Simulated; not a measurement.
# F6KCs2Pb, a composed functional: a self-consistent calculation at fixed positions

Program: an electronic-structure code (development build), plane waves with its own PAW datasets. The cell is a known structure type with other elements put in, then strained and with its atoms displaced. It was generated, and needn't be a real material.

## Input

Lengths are in Å, energies in eV and positions fractional. Keys for the starting density, mixing and convergence are left out.

```yaml
crystal:
  lattice:
    - [0.063441, 4.68172, 4.757914]
    - [4.626331, 0.010378, 4.810977]
    - [4.54893, 4.657382, 0.087779]
  atoms:
    - { symbol: F, position: [0.769987, 0.232128, 0.233861] }
    - { symbol: F, position: [0.222876, 0.770968, 0.236912] }
    - { symbol: F, position: [0.232745, 0.762951, 0.768549] }
    - { symbol: F, position: [0.770757, 0.237383, 0.758563] }
    - { symbol: F, position: [0.226745, 0.234877, 0.768204] }
    - { symbol: F, position: [0.766778, 0.757289, 0.232782] }
    - { symbol: K, position: [0.491673, 0.502704, 0.503186] }
    - { symbol: Cs, position: [0.243892, 0.249732, 0.257099] }
    - { symbol: Cs, position: [0.740138, 0.75307, 0.753182] }
    - { symbol: Pb, position: [0.996832, 0.99892, 0.008622] }
kpoints:
  mp_grid: { grid: [2, 2, 2], shift: [0, 0, 0] }
magnetization:
  spin_polarized: false
scf:
  occupations: { method: fermi_dirac, width: 0.0259 }
hamiltonian:
  pseudopotentials: { kind: paw }
  xc:
    exchange: pbe
    correlation: pbe
    exx: { coeff: 0.222, omega: 0.162 }
basis:
  ecutwfc: 420
```

## Result

The hybrid ran on the mesh above. Its free energy and density were then corrected to a 4×4×4 mesh, by adding the change that a PBE run showed between the two meshes.

- Free energy: -29655.1074 eV per cell, -2965.5107 eV per atom (its zero depends on the PAW datasets)
- Valence electrons: 83
- k-points at the start of the run: 8
- Spin: not polarised

Electrons near each atom are the smooth valence density's integral over a sphere (radii in Å: F 0.96, K 1.40, Cs 1.40, Pb 1.40). The spheres may overlap, only waves up to 11 Å⁻¹ are summed, and the values aren't ionic charges.

| Atom | Electrons |
|---|---|
| F 1 | 6.74 |
| F 2 | 6.74 |
| F 3 | 6.73 |
| F 4 | 6.72 |
| F 5 | 6.72 |
| F 6 | 6.71 |
| K 7 | 7.95 |
| Cs 8 | 6.69 |
| Cs 9 | 6.69 |
| Pb 10 | 12.08 |

Long-wave Fourier components of the smooth valence density, as its integral over the cell times exp(-iG·r), in electrons:

| h k l | d, Å | Re | Im |
|---|---|---|---|
| 1 1 1 | 5.433 | 7.69 | -0.30 |
| 0 1 0 | 5.418 | 7.46 | 0.20 |
| 1 0 0 | 5.335 | 8.76 | -0.09 |
| 0 0 1 | 5.298 | 7.33 | -0.40 |
| 1 1 0 | 4.739 | 19.3 | -0.51 |
| 1 0 1 | 4.664 | 19.4 | -0.73 |
| 0 1 1 | 4.554 | 19.3 | -0.25 |
| 2 1 1 | 3.337 | 9.95 | -0.38 |
| 1 2 1 | 3.335 | 9.67 | -1.32 |
| 0 1 -1 | 3.312 | 9.53 | 1.09 |
| 1 -1 0 | 3.264 | 9.56 | 0.60 |
| 1 1 2 | 3.253 | 9.28 | -0.53 |
| 1 0 -1 | 3.235 | 9.31 | 1.36 |
| 2 2 1 | 2.872 | 1.63 | -0.50 |

This state isn't known to be the ground state.
